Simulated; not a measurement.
# O6TiRuB2, PBE: a self-consistent calculation at fixed positions

Program: an electronic-structure code (development build), plane waves with its own PAW datasets. The cell is a crystal's, with a point defect. It was generated, and needn't be a real material.

## Input

Lengths are in Å, energies in eV and positions fractional. Keys for the starting density, mixing and convergence are left out.

```yaml
crystal:
  lattice:
    - [2.307667, 4.118649, 0.062127]
    - [-2.359844, 4.148773, 0.044835]
    - [0.035835, -2.689941, 4.939293]
  atoms:
    - { symbol: O, position: [0.919994, 0.261254, 0.748315] }
    - { symbol: O, position: [0.529648, 0.955886, 0.75618] }
    - { symbol: O, position: [0.221836, 0.558919, 0.731872] }
    - { symbol: O, position: [0.040373, 0.794261, 0.247488] }
    - { symbol: O, position: [0.429937, 0.029227, 0.243333] }
    - { symbol: O, position: [0.761389, 0.478794, 0.261266] }
    - { symbol: Ti, position: [0.9994, 0.996749, 0.981841] }
    - { symbol: Ru, position: [0.508582, 0.484495, 0.501443] }
    - { symbol: B, position: [0.262846, 0.246543, 0.733214] }
    - { symbol: B, position: [0.741929, 0.771294, 0.263924] }
kpoints:
  mp_grid: { grid: [5, 5, 4], shift: [0.0, 0.0, 0.0] }
magnetization:
  spin_polarized: false
scf:
  occupations: { method: fermi_dirac }
  lower_state_search: "off"
hamiltonian:
  pseudopotentials: { kind: paw }
  xc: pbe
basis:
  ecutwfc: 420
```

## Result

- Free energy: -12099.4028 eV per cell, -1209.9403 eV per atom (its zero depends on the PAW datasets)
- Energy extrapolated to zero smearing: -12099.3538 eV per cell
- Valence electrons: 70
- k-points at the start of the run: 51
- Spin: not polarised

Electrons near each atom are the smooth valence density's integral over a sphere (radii in Å: O 0.95, Ti 1.40, Ru 1.40, B 1.15). The spheres may overlap, only waves up to 11 Å⁻¹ are summed, and the values aren't ionic charges.

| Atom | Electrons |
|---|---|
| O 1 | 5.79 |
| O 2 | 5.92 |
| O 3 | 5.89 |
| O 4 | 5.77 |
| O 5 | 5.91 |
| O 6 | 5.89 |
| Ti 7 | 11.36 |
| Ru 8 | 15.31 |
| B 9 | 4.71 |
| B 10 | 5.13 |

Long-wave Fourier components of the smooth valence density, as its integral over the cell times exp(-iG·r), in electrons:

| h k l | d, Å | Re | Im |
|---|---|---|---|
| 0 0 1 | 4.974 | -4.46 | 1.07 |
| 1 1 -1 | 3.956 | -1.51 | -1.65 |
| 0 1 0 | 3.948 | -1.66 | 0.50 |
| 1 0 0 | 3.920 | -2.24 | 0.71 |
| 1 1 0 | 3.656 | 12.4 | -1.16 |
| 0 1 -1 | 3.575 | 12.3 | 2.06 |
| 1 0 -1 | 3.525 | 12.4 | -0.86 |
| 1 0 1 | 2.768 | 19.9 | 0.01 |
| 0 1 1 | 2.764 | 22.9 | 0.34 |
| 1 1 -2 | 2.733 | 19.0 | 1.04 |
| 0 0 2 | 2.487 | -10.9 | 0.64 |
| 1 1 1 | 2.450 | -3.58 | 0.51 |
| 0 1 -2 | 2.403 | -2.97 | -3.36 |
| 1 2 -1 | 2.386 | 2.79 | 2.62 |

This state isn't known to be the ground state.
